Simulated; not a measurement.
# N2Ti2MgI, r2SCAN: a self-consistent calculation at fixed positions

Program: an electronic-structure code (development build), plane waves with its own PAW datasets. The cell is a crystal's, with a point defect. It was generated, and needn't be a real material.

## Input

Lengths are in Å, energies in eV and positions fractional. Keys for the starting density, mixing and convergence are left out.

```yaml
crystal:
  lattice:
    - [3.504272, 0.080109, 0.059823]
    - [0.07145, 3.384951, 0.024906]
    - [0.135933, 0.063451, 8.457303]
  atoms:
    - { symbol: "N", position: [0.986, 0.006826, 0.975301] }
    - { symbol: "N", position: [0.449307, 0.526195, 0.011387] }
    - { symbol: Ti, position: [0.970796, 0.45324, 0.094404] }
    - { symbol: Ti, position: [0.504618, 0.97466, 0.905969] }
    - { symbol: Mg, position: [0.988982, 0.067565, 0.318278] }
    - { symbol: I, position: [0.578225, 0.484207, 0.679572] }
kpoints:
  mp_grid: { grid: [5, 5, 2], shift: [0.5, 0.5, 0.5] }
magnetization:
  spin_polarized: false
scf:
  occupations: { method: fermi_dirac }
  lower_state_search: "off"
hamiltonian:
  pseudopotentials: { kind: paw }
  xc: r2scan
basis:
  ecutwfc: 500
```

## Result

- Free energy: -15235.0301 eV per cell, -2539.1717 eV per atom (its zero depends on the PAW datasets)
- Energy extrapolated to zero smearing: -15235.0002 eV per cell
- Valence electrons: 61
- k-points at the start of the run: 25
- Spin: not polarised

Electrons near each atom are the smooth valence density's integral over a sphere (radii in Å: N 1.02, Ti 1.40, Mg 1.40, I 1.40). The spheres may overlap, only waves up to 11 Å⁻¹ are summed, and the values aren't ionic charges.

| Atom | Electrons |
|---|---|
| N 1 | 5.30 |
| N 2 | 5.32 |
| Ti 3 | 12.24 |
| Ti 4 | 12.64 |
| Mg 5 | 9.01 |
| I 6 | 15.35 |

Long-wave Fourier components of the smooth valence density, as its integral over the cell times exp(-iG·r), in electrons:

| h k l | d, Å | Re | Im |
|---|---|---|---|
| 0 0 1 | 8.453 | 17.3 | 6.04 |
| 0 0 2 | 4.227 | 1.43 | -3.16 |
| 1 0 0 | 3.500 | -2.50 | 6.79 |
| 0 1 0 | 3.382 | -4.29 | -4.77 |
| 1 0 1 | 3.272 | -2.51 | -25.0 |
| 1 0 -1 | 3.197 | 4.68 | 20.9 |
| 0 1 1 | 3.155 | -1.51 | -5.13 |
| 0 1 -1 | 3.125 | 5.66 | 7.61 |
| 0 0 3 | 2.818 | 19.5 | 0.61 |
| 1 0 2 | 2.740 | 4.42 | -2.84 |
| 0 1 2 | 2.659 | 0.45 | 27.2 |
| 1 0 -2 | 2.654 | -3.04 | -3.70 |
| 0 1 -2 | 2.623 | 2.88 | -22.0 |
| 1 1 0 | 2.487 | 8.09 | -8.55 |

This state isn't known to be the ground state.
